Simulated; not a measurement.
# TiLiS2, PBE0: a self-consistent calculation at fixed positions

Program: an electronic-structure code (development build), plane waves with its own PAW datasets. The cell is a crystal's, with a point defect. It was generated, and needn't be a real material.

## Input

Lengths are in Å, energies in eV and positions fractional. Keys for the starting density, mixing and convergence are left out.

```yaml
crystal:
  lattice:
    - [1.770495, 3.075999, -0.003056]
    - [-1.738702, 3.057643, -0.021487]
    - [0.032972, -0.025349, 6.264209]
  atoms:
    - { symbol: Ti, position: [0.009683, 0.991031, 0.003637], spin: 1.0 }
    - { symbol: Li, position: [0.334993, 0.353997, 0.230108] }
    - { symbol: S, position: [0.647495, 0.679459, 0.76464] }
    - { symbol: S, position: [0.993561, 0.007994, 0.482291] }
kpoints:
  mp_grid: { grid: [6, 6, 3], shift: [0, 0, 0] }
magnetization:
  spin_polarized: true
scf:
  occupations: { method: fermi_dirac, width: 0.0187 }
hamiltonian:
  pseudopotentials: { kind: paw }
  xc: pbe0
basis:
  ecutwfc: 420
```

## Result

- Free energy: -4509.2765 eV per cell, -1127.3191 eV per atom (its zero depends on the PAW datasets)
- Energy extrapolated to zero smearing: -4509.2763 eV per cell
- Valence electrons: 27
- k-points at the start of the run: 56
- Spin: collinear
- Total spin moment of the cell: about 1.0 μB

Electrons near each atom are the smooth valence density's integral over a sphere (radii in Å: Ti 1.40, Li 1.40, S 1.32). The spheres may overlap, only waves up to 11 Å⁻¹ are summed, and the values aren't ionic charges. The spin moments are the program's own, from other spheres that don't overlap.

| Atom | Electrons | Spin moment, μB |
|---|---|---|
| Ti 1 | 10.73 | 1.02 |
| Li 2 | 3.04 | 0.12 |
| S 3 | 5.29 | -0.22 |
| S 4 | 5.15 | -0.38 |

Long-wave Fourier components of the smooth valence density, as its integral over the cell times exp(-iG·r), in electrons:

| h k l | d, Å | Re | Im |
|---|---|---|---|
| 0 0 1 | 6.264 | 6.14 | 1.58 |
| 0 0 2 | 3.132 | 5.62 | 0.62 |
| 1 1 0 | 3.067 | 8.06 | -0.69 |
| 1 0 0 | 3.059 | 7.41 | 0.17 |
| 0 1 0 | 3.032 | 7.62 | 1.18 |
| 1 1 -1 | 2.763 | 0.82 | 0.74 |
| 1 0 1 | 2.755 | 1.06 | -1.33 |
| 1 1 1 | 2.745 | 7.86 | -0.84 |
| 1 0 -1 | 2.744 | 7.45 | 0.38 |
| 0 1 -1 | 2.743 | 7.60 | 0.85 |
| 0 1 1 | 2.715 | 0.99 | 0.28 |
| 1 1 -2 | 2.200 | 6.98 | -0.45 |
| 1 0 2 | 2.194 | 7.35 | 0.13 |
| 0 1 -2 | 2.193 | 8.44 | 0.29 |

This state isn't known to be the ground state. A hybrid can settle in a wrong state on a partly filled d or f shell, so these values are doubtful.
